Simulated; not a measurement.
# In2, PBE: a self-consistent calculation at fixed positions

Program: an electronic-structure code (development build), plane waves with its own PAW datasets. The system is an isolated atom, molecule or cluster in a periodic box.

## Input

Lengths are in Å, energies in eV and positions fractional. Keys for the starting density, mixing and convergence are left out.

```yaml
crystal:
  lattice:
    - [9.930063, 0.0, 0.0]
    - [0.0, 10.189977, 0.0]
    - [0.0, 0.0, 13.004037]
  atoms:
    - { symbol: In, position: [0.127876, 0.095753, 0.54824] }
    - { symbol: In, position: [0.053888, 0.031145, 0.328699] }
kpoints:
  mp_grid: { grid: [1, 1, 1], shift: [0.0, 0.0, 0.0] }
magnetization:
  spin_polarized: false
scf:
  occupations: { method: cold, width: 0.0397 }
  lower_state_search: "off"
hamiltonian:
  pseudopotentials: { kind: paw }
  xc: pbe
basis:
  ecutwfc: 420
```

## Result

- Free energy: -11192.0242 eV per cell, -5596.0121 eV per atom (its zero depends on the PAW datasets)
- Energy extrapolated to zero smearing: -11192.0126 eV per cell
- Valence electrons: 26
- k-points at the start of the run: 1
- Spin: not polarised

Electrons near each atom are the smooth valence density's integral over a sphere (radii in Å: In 1.40). The spheres may overlap, only waves up to 11 Å⁻¹ are summed, and the values aren't ionic charges.

| Atom | Electrons |
|---|---|
| In 1 | 11.29 |
| In 2 | 11.29 |

Long-wave Fourier components of the smooth valence density, as its integral over the cell times exp(-iG·r), in electrons:

| h k l | d, Å | Re | Im |
|---|---|---|---|
| 0 0 1 | 13.004 | -17.8 | -7.24 |
| 0 1 0 | 10.190 | 22.1 | -9.31 |
| 1 0 0 | 9.930 | 20.0 | -12.8 |
| 0 1 1 | 8.021 | -14.7 | 0.18 |
| 0 1 -1 | 8.021 | -14.8 | 14.8 |
| 1 0 1 | 7.892 | -13.9 | 2.59 |
| 1 0 -1 | 7.892 | -12.2 | 17.3 |
| 1 1 0 | 7.112 | 11.8 | -17.3 |
| 1 -1 0 | 7.112 | 22.8 | -3.96 |
| 0 0 2 | 6.502 | 3.00 | 2.93 |
| 1 1 1 | 6.240 | -7.94 | 5.24 |
| 1 1 -1 | 6.240 | -4.61 | 21.2 |
| 1 -1 1 | 6.240 | -16.4 | -3.56 |
| 1 -1 -1 | 6.240 | -14.9 | 9.34 |

This state isn't known to be the ground state.
